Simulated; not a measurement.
# Na4F4, PBE: a self-consistent calculation at fixed positions

Program: an electronic-structure code (development build), plane waves with its own PAW datasets. The cell is strained, with displaced atoms. It was generated, and needn't be a real material.

## Input

Lengths are in Å, energies in eV and positions fractional. Keys for the starting density, mixing and convergence are left out.

```yaml
crystal:
  lattice:
    - [-4.647261, 2.24038, 2.273065]
    - [2.350944, -2.236381, 4.596759]
    - [2.322315, 2.227751, 0.009999]
  atoms:
    - { symbol: Na, position: [0.007349, 0.998822, 0.998761] }
    - { symbol: Na, position: [0.995952, 0.514832, 0.496545] }
    - { symbol: Na, position: [0.503944, 0.740066, 0.24337] }
    - { symbol: Na, position: [0.50074, 0.244729, 0.752523] }
    - { symbol: F, position: [0.261999, 0.368338, 0.136847] }
    - { symbol: F, position: [0.254223, 0.87905, 0.647928] }
    - { symbol: F, position: [0.758033, 0.115283, 0.359227] }
    - { symbol: F, position: [0.743676, 0.61132, 0.86642] }
kpoints:
  mp_grid: { grid: [4, 3, 6], shift: [0.0, 0.5, 0.0] }
magnetization:
  spin_polarized: false
scf:
  occupations: { method: fermi_dirac }
  lower_state_search: "off"
hamiltonian:
  pseudopotentials: { kind: paw }
  xc: pbe
basis:
  ecutwfc: 420
```

## Result

- Free energy: -9189.4932 eV per cell, -1148.6867 eV per atom (its zero depends on the PAW datasets)
- Energy extrapolated to zero smearing: -9189.4932 eV per cell
- Valence electrons: 64
- k-points at the start of the run: 38
- Spin: not polarised

Electrons near each atom are the smooth valence density's integral over a sphere (radii in Å: Na 1.40, F 0.96). The spheres may overlap, only waves up to 11 Å⁻¹ are summed, and the values aren't ionic charges.

| Atom | Electrons |
|---|---|
| Na 1 | 8.53 |
| Na 2 | 8.49 |
| Na 3 | 8.54 |
| Na 4 | 8.57 |
| F 5 | 6.73 |
| F 6 | 6.74 |
| F 7 | 6.73 |
| F 8 | 6.74 |

Long-wave Fourier components of the smooth valence density, as its integral over the cell times exp(-iG·r), in electrons:

| h k l | d, Å | Re | Im |
|---|---|---|---|
| 0 1 0 | 5.540 | 0.02 | 0.32 |
| 1 0 0 | 5.264 | -0.63 | 0.07 |
| 1 -1 0 | 4.195 | 1.23 | -1.58 |
| 1 1 0 | 3.524 | 0.53 | -0.32 |
| 1 0 -1 | 3.101 | -1.49 | -0.29 |
| 0 0 1 | 3.049 | 0.89 | -0.01 |
| 1 -1 -1 | 2.795 | -2.19 | 1.29 |
| 0 2 0 | 2.770 | 1.34 | -2.24 |
| 0 1 -1 | 2.704 | 1.23 | -1.11 |
| 1 -2 0 | 2.647 | 4.60 | 1.82 |
| 0 1 1 | 2.640 | 4.80 | -0.09 |
| 2 0 0 | 2.632 | 4.74 | 0.52 |
| 1 1 -1 | 2.625 | 4.70 | -1.20 |
| 2 -1 0 | 2.554 | -1.55 | -1.40 |

This state isn't known to be the ground state.
